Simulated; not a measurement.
# Sb6Se8Tl2, RPBE: a self-consistent calculation at fixed positions

Program: an electronic-structure code (development build), plane waves with its own PAW datasets. The cell is a known structure type with other elements put in, then strained and with its atoms displaced. It was generated, and needn't be a real material.

## Input

Lengths are in Å, energies in eV and positions fractional. Keys for the starting density, mixing and convergence are left out.

```yaml
crystal:
  lattice:
    - [0.024662, 3.851844, -0.080668]
    - [10.180867, -1.86192, 0.411287]
    - [-5.030651, 2.108827, -10.855737]
  atoms:
    - { symbol: Sb, position: [0.380874, 0.10469, 0.425203] }
    - { symbol: Sb, position: [0.677151, 0.902399, 0.552302] }
    - { symbol: Sb, position: [0.015032, 0.314731, 0.217756] }
    - { symbol: Sb, position: [0.987492, 0.667221, 0.777796] }
    - { symbol: Sb, position: [0.275896, 0.680877, 0.087276] }
    - { symbol: Sb, position: [0.71747, 0.313258, 0.898455] }
    - { symbol: Se, position: [0.198511, 0.078322, 0.6448] }
    - { symbol: Se, position: [0.785016, 0.925505, 0.346653] }
    - { symbol: Se, position: [0.681072, 0.508131, 0.152657] }
    - { symbol: Se, position: [0.328581, 0.511444, 0.864928] }
    - { symbol: Se, position: [0.42024, 0.13757, 0.222395] }
    - { symbol: Se, position: [0.567091, 0.861344, 0.784977] }
    - { symbol: Se, position: [0.105706, 0.17117, 0.981649] }
    - { symbol: Se, position: [0.889845, 0.820955, 0.026217] }
    - { symbol: Tl, position: [0.903174, 0.329585, 0.536707] }
    - { symbol: Tl, position: [0.135234, 0.679555, 0.466577] }
kpoints:
  mp_grid: { grid: [5, 2, 2], shift: [0.5, 0.0, 0.0] }
magnetization:
  spin_polarized: false
scf:
  occupations: { method: fermi_dirac }
  lower_state_search: "off"
hamiltonian:
  pseudopotentials: { kind: paw }
  xc: rpbe
total_charge: 1
basis:
  ecutwfc: 420
```

## Result

- Free energy: -105685.2928 eV per cell, -6605.3308 eV per atom (its zero depends on the PAW datasets)
- Energy extrapolated to zero smearing: -105685.2120 eV per cell
- Valence electrons: 243
- k-points at the start of the run: 12
- Spin: not polarised

Electrons near each atom are the smooth valence density's integral over a sphere (radii in Å: Sb 1.40, Se 1.40, Tl 1.40). The spheres may overlap, only waves up to 11 Å⁻¹ are summed, and the values aren't ionic charges.

| Atom | Electrons |
|---|---|
| Sb 1 | 13.34 |
| Sb 2 | 13.30 |
| Sb 3 | 13.03 |
| Sb 4 | 12.95 |
| Sb 5 | 13.09 |
| Sb 6 | 12.84 |
| Se 7 | 15.15 |
| Se 8 | 15.25 |
| Se 9 | 14.94 |
| Se 10 | 15.13 |
| Se 11 | 15.06 |
| Se 12 | 14.89 |
| Se 13 | 14.99 |
| Se 14 | 15.03 |
| Tl 15 | 11.30 |
| Tl 16 | 11.29 |

Long-wave Fourier components of the smooth valence density, as its integral over the cell times exp(-iG·r), in electrons:

| h k l | d, Å | Re | Im |
|---|---|---|---|
| 0 0 1 | 10.618 | 16.3 | -2.92 |
| 0 1 -1 | 9.306 | -19.1 | 5.14 |
| 0 1 0 | 9.079 | 18.0 | 0.89 |
| 0 1 -2 | 5.903 | 5.13 | 1.65 |
| 0 1 1 | 5.730 | -53.8 | -0.67 |
| 0 0 2 | 5.309 | 8.37 | 2.29 |
| 0 2 -1 | 5.097 | -11.6 | -3.42 |
| 0 2 -2 | 4.653 | -9.19 | 0.14 |
| 0 2 0 | 4.539 | -11.8 | -6.20 |
| 0 1 -3 | 3.965 | -9.56 | -0.34 |
| 0 1 2 | 3.877 | 6.49 | 3.72 |
| 1 -1 1 | 3.774 | 5.81 | -2.34 |
| 1 0 0 | 3.765 | 9.88 | 0.50 |
| 0 2 -3 | 3.736 | 15.1 | -10.4 |

This state isn't known to be the ground state.
